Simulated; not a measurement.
# Yb3H3Ca3, PBE: a self-consistent calculation at fixed positions

Program: an electronic-structure code (development build), plane waves with its own PAW datasets. The cell is a known structure type with other elements put in, at an estimated volume. It was generated, and needn't be a real material.

## Input

Lengths are in Å, energies in eV and positions fractional. Keys for the starting density, mixing and convergence are left out.

```yaml
crystal:
  lattice:
    - [6.88166052, 0.0, 0.0]
    - [-3.44083077, 5.95969455, 0.0]
    - [0.0, 0.0, 4.07722545]
  atoms:
    - { symbol: Yb, position: [0.3333, 0.6667, 0.0] }
    - { symbol: Yb, position: [0.6667, 0.3333, 0.0] }
    - { symbol: H, position: [0.2505, 0.0, 0.0] }
    - { symbol: H, position: [0.7495, 0.7495, 0.0] }
    - { symbol: H, position: [0.0, 0.2505, 0.0] }
    - { symbol: Ca, position: [0.5871, 0.0, 0.5] }
    - { symbol: Ca, position: [0.4129, 0.4129, 0.5] }
    - { symbol: Ca, position: [0.0, 0.5871, 0.5] }
    - { symbol: Yb, position: [0.0, 0.0, 0.5] }
kpoints:
  mp_grid: { grid: [3, 3, 5], shift: [0.0, 0.0, 0.5] }
magnetization:
  spin_polarized: true
scf:
  occupations: { method: fermi_dirac, width: 0.0511 }
hamiltonian:
  pseudopotentials: { kind: paw }
  xc: pbe
basis:
  ecutwfc: 420
```

## Result

- Free energy: -46876.6328 eV per cell, -5208.5148 eV per atom (its zero depends on the PAW datasets)
- Energy extrapolated to zero smearing: -46876.5985 eV per cell
- Valence electrons: 105
- k-points at the start of the run: 12
- Spin: collinear, with every site's spin moment under 0.01 μB

Electrons near each atom are the smooth valence density's integral over a sphere (radii in Å: Yb 1.40, H 0.66, Ca 1.40). The spheres may overlap, only waves up to 11 Å⁻¹ are summed, and the values aren't ionic charges.

| Atom | Electrons |
|---|---|
| Yb 1 | 22.28 |
| Yb 2 | 22.28 |
| H 3 | 0.55 |
| H 4 | 0.55 |
| H 5 | 0.55 |
| Ca 6 | 8.77 |
| Ca 7 | 8.77 |
| Ca 8 | 8.77 |
| Yb 9 | 22.10 |

Long-wave Fourier components of the smooth valence density, as its integral over the cell times exp(-iG·r), in electrons:

| h k l | d, Å | Re | Im |
|---|---|---|---|
| 0 1 0 | 5.960 | -5.07 | 0.00 |
| 1 0 0 | 5.960 | -5.07 | 0.00 |
| 1 -1 0 | 5.960 | -5.09 | 0.00 |
| 0 0 1 | 4.077 | 0.53 | 0.00 |
| 1 1 0 | 3.441 | 44.5 | 10.5 |
| 2 -1 0 | 3.441 | 44.5 | -10.5 |
| 1 -2 0 | 3.441 | 44.5 | 10.5 |
| 0 1 1 | 3.365 | -29.8 | 0.00 |
| 0 1 -1 | 3.365 | -29.8 | 0.00 |
| 1 0 1 | 3.365 | -29.8 | 0.00 |
| 1 0 -1 | 3.365 | -29.8 | 0.00 |
| 1 -1 1 | 3.365 | -29.8 | 0.00 |
| 1 -1 -1 | 3.365 | -29.8 | 0.00 |
| 0 2 0 | 2.980 | 9.88 | 0.00 |

This state isn't known to be the ground state.
